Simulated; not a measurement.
# Cd2Cl2O2H2, PBE: a self-consistent calculation at fixed positions

Program: an electronic-structure code (development build), plane waves with its own PAW datasets. The cell is strained, with displaced atoms. It was generated, and needn't be a real material.

## Input

Lengths are in Å, energies in eV and positions fractional. Keys for the starting density, mixing and convergence are left out.

```yaml
crystal:
  lattice:
    - [1.791199, 3.075249, -0.022652]
    - [-1.817065, 3.090183, -0.059379]
    - [0.103058, -0.132894, 10.053811]
  atoms:
    - { symbol: Cd, position: [0.286633, 0.340065, 0.998433] }
    - { symbol: Cd, position: [0.66527, 0.669356, 0.495644] }
    - { symbol: Cl, position: [0.339776, 0.313318, 0.326976] }
    - { symbol: Cl, position: [0.686202, 0.675063, 0.840751] }
    - { symbol: O, position: [0.006642, 0.006237, 0.101055] }
    - { symbol: O, position: [0.032598, 0.972032, 0.595393] }
    - { symbol: H, position: [0.994359, 0.029038, 0.997325] }
    - { symbol: H, position: [0.986863, 0.986934, 0.495205] }
kpoints:
  mp_grid: { grid: [6, 6, 2], shift: [0.0, 0.5, 0.5] }
magnetization:
  spin_polarized: false
scf:
  occupations: { method: fermi_dirac }
  lower_state_search: "off"
hamiltonian:
  pseudopotentials: { kind: paw }
  xc: pbe
basis:
  ecutwfc: 420
```

## Result

- Free energy: -19834.6615 eV per cell, -2479.3327 eV per atom (its zero depends on the PAW datasets)
- Energy extrapolated to zero smearing: -19834.6615 eV per cell
- Valence electrons: 68
- k-points at the start of the run: 36
- Spin: not polarised

Electrons near each atom are the smooth valence density's integral over a sphere (radii in Å: Cd 1.40, Cl 1.28, O 0.95, H 0.66). The spheres may overlap, only waves up to 11 Å⁻¹ are summed, and the values aren't ionic charges.

| Atom | Electrons |
|---|---|
| Cd 1 | 18.84 |
| Cd 2 | 18.77 |
| Cl 3 | 6.21 |
| Cl 4 | 6.26 |
| O 5 | 5.71 |
| O 6 | 5.74 |
| H 7 | 0.96 |
| H 8 | 1.01 |

Long-wave Fourier components of the smooth valence density, as its integral over the cell times exp(-iG·r), in electrons:

| h k l | d, Å | Re | Im |
|---|---|---|---|
| 0 0 1 | 10.050 | 0.38 | -0.81 |
| 0 0 2 | 5.025 | 33.5 | 0.52 |
| 0 0 3 | 3.350 | -0.40 | 0.40 |
| 0 1 0 | 3.124 | -7.01 | 0.88 |
| 1 0 0 | 3.103 | -3.35 | -2.30 |
| 1 1 0 | 3.082 | -10.8 | -2.30 |
| 0 1 -1 | 3.010 | 4.64 | -20.6 |
| 1 1 -1 | 2.968 | -7.09 | 18.1 |
| 1 0 1 | 2.968 | -0.55 | -20.3 |
| 1 0 -1 | 2.961 | 8.20 | -21.3 |
| 0 1 1 | 2.958 | -6.38 | -20.8 |
| 1 1 1 | 2.925 | 1.11 | 17.6 |
| 0 1 -2 | 2.691 | -7.80 | 11.4 |
| 1 1 -2 | 2.659 | -9.57 | 8.92 |

This state isn't known to be the ground state.
